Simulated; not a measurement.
# Bi2Cd2I2Se4, r2SCAN: a self-consistent calculation at fixed positions

Program: an electronic-structure code (development build), plane waves with its own PAW datasets. The cell matches entry 4001496 of the Crystallography Open Database, at 0.986 times its volume per atom.

## Input

Lengths are in Å, energies in eV and positions fractional. Keys for the starting density, mixing and convergence are left out.

```yaml
crystal:
  lattice:
    - [0.0, 4.17264, 0.0]
    - [6.797959, -2.08632, 0.0]
    - [0.155827, 0.0, -10.144731]
  atoms:
    - { symbol: Bi, position: [0.28679, 0.57358, 0.31286] }
    - { symbol: Bi, position: [0.71321, 0.42642, 0.68714] }
    - { symbol: Cd, position: [0.0, 0.0, 0.5] }
    - { symbol: Cd, position: [0.0, 0.0, 0.0] }
    - { symbol: I, position: [0.36088, 0.72176, 0.9234] }
    - { symbol: I, position: [0.63912, 0.27824, 0.0766] }
    - { symbol: Se, position: [0.92128, 0.84256, 0.25835] }
    - { symbol: Se, position: [0.07872, 0.15744, 0.74165] }
    - { symbol: Se, position: [0.35803, 0.71606, 0.55798] }
    - { symbol: Se, position: [0.64197, 0.28394, 0.44202] }
kpoints:
  mp_grid: { grid: [5, 3, 2], shift: [0.5, 0.5, 0.5] }
magnetization:
  spin_polarized: false
scf:
  occupations: { method: fermi_dirac }
  lower_state_search: "off"
hamiltonian:
  pseudopotentials: { kind: paw }
  xc: r2scan
basis:
  ecutwfc: 500
```

## Result

- Free energy: -78332.7638 eV per cell, -7833.2764 eV per atom (its zero depends on the PAW datasets)
- Energy extrapolated to zero smearing: -78332.7638 eV per cell
- Valence electrons: 168
- k-points at the start of the run: 15
- Spin: not polarised

Electrons near each atom are the smooth valence density's integral over a sphere (radii in Å: Bi 1.40, Cd 1.40, I 1.40, Se 1.40). The spheres may overlap, only waves up to 11 Å⁻¹ are summed, and the values aren't ionic charges.

| Atom | Electrons |
|---|---|
| Bi 1 | 12.67 |
| Bi 2 | 12.67 |
| Cd 3 | 18.61 |
| Cd 4 | 18.60 |
| I 5 | 15.13 |
| I 6 | 15.13 |
| Se 7 | 15.04 |
| Se 8 | 15.04 |
| Se 9 | 15.04 |
| Se 10 | 15.04 |

Long-wave Fourier components of the smooth valence density, as its integral over the cell times exp(-iG·r), in electrons:

| h k l | d, Å | Re | Im |
|---|---|---|---|
| 0 0 1 | 10.145 | -12.5 | 0.00 |
| 0 1 0 | 6.797 | 18.0 | 0.00 |
| 0 1 1 | 5.687 | 19.1 | 0.00 |
| 0 1 -1 | 5.607 | -1.98 | 0.00 |
| 0 0 2 | 5.072 | 27.0 | 0.00 |
| 0 1 2 | 4.096 | 11.4 | 0.00 |
| 0 1 -2 | 4.036 | 35.8 | 0.00 |
| 1 0 0 | 3.989 | 17.1 | 0.00 |
| 1 -1 0 | 3.989 | 17.1 | 0.00 |
| 1 0 1 | 3.718 | 11.3 | 0.00 |
| 1 -1 -1 | 3.718 | 11.3 | 0.00 |
| 1 0 -1 | 3.707 | -8.49 | 0.00 |
| 1 -1 1 | 3.707 | -8.49 | 0.00 |
| 0 2 0 | 3.399 | -12.2 | 0.00 |

This state isn't known to be the ground state.
